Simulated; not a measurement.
# AgTiSe2, HSE06: a self-consistent calculation at fixed positions

Program: an electronic-structure code (development build), plane waves with its own PAW datasets. The cell is a known structure type with other elements put in, at an estimated volume. It was generated, and needn't be a real material.

## Input

Lengths are in Å, energies in eV and positions fractional. Keys for the starting density, mixing and convergence are left out.

```yaml
crystal:
  lattice:
    - [1.858252, 3.218586, 0.0]
    - [-1.858252, 3.218586, 0.0]
    - [-1.858252, 1.072859, 7.058718]
  atoms:
    - { symbol: Ag, position: [0.1518, 0.6964, 0.4554], spin: 0.0 }
    - { symbol: Ti, position: [0.0, 0.0, 0.0], spin: 1.0 }
    - { symbol: Se, position: [0.2694, 0.4612, 0.8082], spin: 0.0 }
    - { symbol: Se, position: [0.7335, 0.533, 0.2005], spin: 0.0 }
kpoints:
  mp_grid: { grid: [6, 6, 3], shift: [0, 0, 0] }
magnetization:
  spin_polarized: true
scf:
  occupations: { method: fermi_dirac }
hamiltonian:
  pseudopotentials: { kind: paw }
  xc: hse06
basis:
  ecutwfc: 420
```

## Result

- Free energy: -21037.3363 eV per cell, -5259.3341 eV per atom (its zero depends on the PAW datasets)
- Energy extrapolated to zero smearing: -21037.3359 eV per cell
- Valence electrons: 63
- k-points at the start of the run: 34
- Spin: collinear
- Total spin moment of the cell: about 1.0 μB

Electrons near each atom are the smooth valence density's integral over a sphere (radii in Å: Ag 1.40, Ti 1.40, Se 1.40). The spheres may overlap, only waves up to 11 Å⁻¹ are summed, and the values aren't ionic charges. The spin moments are the program's own, from other spheres that don't overlap.

| Atom | Electrons | Spin moment, μB |
|---|---|---|
| Ag 1 | 18.00 | 0.01 |
| Ti 2 | 10.94 | 0.80 |
| Se 3 | 15.30 | -0.03 |
| Se 4 | 15.27 | -0.01 |

Long-wave Fourier components of the smooth valence density, as its integral over the cell times exp(-iG·r), in electrons:

| h k l | d, Å | Re | Im |
|---|---|---|---|
| 0 0 1 | 7.059 | 3.71 | -5.07 |
| 0 0 2 | 3.529 | 1.24 | 8.47 |
| 1 1 0 | 3.182 | 12.7 | 10.7 |
| 0 1 1 | 3.182 | 12.7 | -10.7 |
| 1 0 0 | 3.182 | 12.7 | -10.7 |
| 1 1 1 | 3.079 | -18.5 | -11.8 |
| 0 1 0 | 3.079 | -18.5 | 11.8 |
| 1 0 -1 | 3.079 | -18.5 | 11.8 |
| 1 1 -1 | 2.750 | 15.9 | -6.72 |
| 0 1 2 | 2.750 | 15.9 | 6.72 |
| 1 0 1 | 2.750 | 15.9 | 6.72 |
| 1 1 2 | 2.563 | -3.50 | 11.6 |
| 0 1 -1 | 2.563 | -3.50 | -11.6 |
| 1 0 -2 | 2.563 | -3.50 | -11.6 |

This state isn't known to be the ground state.
